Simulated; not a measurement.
# S4Sn2, r2SCAN: a self-consistent calculation at fixed positions

Program: an electronic-structure code (development build), plane waves with its own PAW datasets. The cell is a known structure type with other elements put in, at an estimated volume. It was generated, and needn't be a real material.

## Input

Lengths are in Å, energies in eV and positions fractional. Keys for the starting density, mixing and convergence are left out.

```yaml
crystal:
  lattice:
    - [0.0, 5.871861, 0.0]
    - [6.147104, 0.0, 0.0]
    - [3.073552, 2.935931, -4.974771]
  atoms:
    - { symbol: S, position: [0.202, 0.121, 0.0] }
    - { symbol: S, position: [0.798, 0.879, 0.0] }
    - { symbol: S, position: [0.298, 0.621, 0.0] }
    - { symbol: S, position: [0.702, 0.379, 0.0] }
    - { symbol: Sn, position: [0.25, 0.25, 0.5] }
    - { symbol: Sn, position: [0.75, 0.75, 0.5] }
kpoints:
  mp_grid: { grid: [4, 4, 4], shift: [0.0, 0.0, 0.5] }
magnetization:
  spin_polarized: false
scf:
  occupations: { method: gaussian, width: 0.015 }
  lower_state_search: "off"
hamiltonian:
  pseudopotentials: { kind: paw }
  xc: r2scan
basis:
  ecutwfc: 500
```

## Result

- Free energy: -15696.4096 eV per cell, -2616.0683 eV per atom (its zero depends on the PAW datasets)
- Energy extrapolated to zero smearing: -15696.4083 eV per cell
- Valence electrons: 52
- k-points at the start of the run: 17
- Spin: not polarised

Electrons near each atom are the smooth valence density's integral over a sphere (radii in Å: S 1.32, Sn 1.40). The spheres may overlap, only waves up to 11 Å⁻¹ are summed, and the values aren't ionic charges.

| Atom | Electrons |
|---|---|
| S 1 | 4.99 |
| S 2 | 4.99 |
| S 3 | 4.99 |
| S 4 | 4.99 |
| Sn 5 | 11.92 |
| Sn 6 | 11.92 |

Long-wave Fourier components of the smooth valence density, as the integral over the cell of the density times exp(-iG·r), in electrons:

| h k l | d, Å | Re | Im |
|---|---|---|---|
| 0 0 1 | 4.975 | -3.83 | 0.00 |
| 1 -1 0 | 4.246 | 23.7 | 0.00 |
| 1 1 1 | 4.246 | 23.7 | 0.00 |
| 1 -1 1 | 3.230 | -14.7 | 0.00 |
| 1 -1 -1 | 3.230 | -14.7 | 0.00 |
| 1 1 0 | 3.230 | -14.7 | 0.00 |
| 1 1 2 | 3.230 | -14.7 | 0.00 |
| 0 2 1 | 3.074 | 17.2 | 0.00 |
| 2 0 1 | 2.936 | 7.91 | 0.00 |
| 1 2 1 | 2.627 | -7.46 | 0.00 |
| 1 2 2 | 2.627 | -7.46 | 0.00 |
| 1 -2 0 | 2.627 | 7.46 | 0.00 |
| 1 -2 -1 | 2.627 | 7.46 | 0.00 |
| 0 2 0 | 2.615 | -14.0 | 0.00 |

This state isn't known to be the ground state.
